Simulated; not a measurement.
# Ta2Ni4, a composed functional: a self-consistent calculation at fixed positions

Program: an electronic-structure code (development build), plane waves with its own PAW datasets. The cell is a known structure type with other elements put in, at an estimated volume. It was generated, and needn't be a real material.

## Input

Lengths are in Å, energies in eV and positions fractional. Keys for the starting density, mixing and convergence are left out.

```yaml
crystal:
  lattice:
    - [0.0, 3.322276, 3.322276]
    - [3.322276, 0.0, 3.322276]
    - [3.322276, 3.322276, 0.0]
  atoms:
    - { symbol: Ta, position: [0.0, 0.0, 0.0] }
    - { symbol: Ta, position: [0.25, 0.25, 0.25] }
    - { symbol: Ni, position: [0.625, 0.625, 0.625] }
    - { symbol: Ni, position: [0.125, 0.625, 0.625] }
    - { symbol: Ni, position: [0.625, 0.625, 0.125] }
    - { symbol: Ni, position: [0.625, 0.125, 0.625] }
kpoints:
  mp_grid: { grid: [5, 5, 5], shift: [0.0, 0.0, 0.0] }
magnetization:
  spin_polarized: false
scf:
  occupations: { method: fermi_dirac, width: 0.0461 }
  lower_state_search: "off"
hamiltonian:
  pseudopotentials: { kind: paw }
  xc: { exchange: { rpw86: 0.55, rpbe: 0.45 }, correlation: pbe }
basis:
  ecutwfc: 420
```

## Result

- Free energy: -43384.3756 eV per cell, -7230.7293 eV per atom (its zero depends on the PAW datasets)
- Energy extrapolated to zero smearing: -43384.3514 eV per cell
- Valence electrons: 98
- k-points at the start of the run: 10
- Spin: not polarised

Electrons near each atom are the smooth valence density's integral over a sphere (radii in Å: Ta 1.40, Ni 1.38). The spheres may overlap, only waves up to 11 Å⁻¹ are summed, and the values aren't ionic charges.

| Atom | Electrons |
|---|---|
| Ta 1 | 11.30 |
| Ta 2 | 11.30 |
| Ni 3 | 18.24 |
| Ni 4 | 18.24 |
| Ni 5 | 18.24 |
| Ni 6 | 18.24 |

Long-wave Fourier components of the smooth valence density, as the integral over the cell of the density times exp(-iG·r), in electrons:

| h k l | d, Å | Re | Im |
|---|---|---|---|
| 0 0 1 | 3.836 | -12.9 | 12.9 |
| 0 1 0 | 3.836 | -12.9 | 12.9 |
| 1 0 0 | 3.836 | -12.9 | 12.9 |
| 1 1 1 | 3.836 | -12.9 | -12.9 |
| 0 1 -1 | 2.349 | 9.18 | 0.00 |
| 1 0 -1 | 2.349 | 9.18 | 0.00 |
| 1 1 2 | 2.349 | 9.18 | 0.00 |
| 1 2 1 | 2.349 | 9.18 | 0.00 |
| 1 -1 0 | 2.349 | 9.18 | 0.00 |
| 2 1 1 | 2.349 | 9.18 | 0.00 |
| 1 1 -1 | 2.003 | 18.2 | -18.2 |
| 1 2 0 | 2.003 | 18.2 | 18.2 |
| 2 1 0 | 2.003 | 18.2 | 18.2 |
| 2 2 1 | 2.003 | 18.2 | -18.2 |

This state isn't known to be the ground state. Spin polarisation was switched off, and a magnetic state may lie much lower.
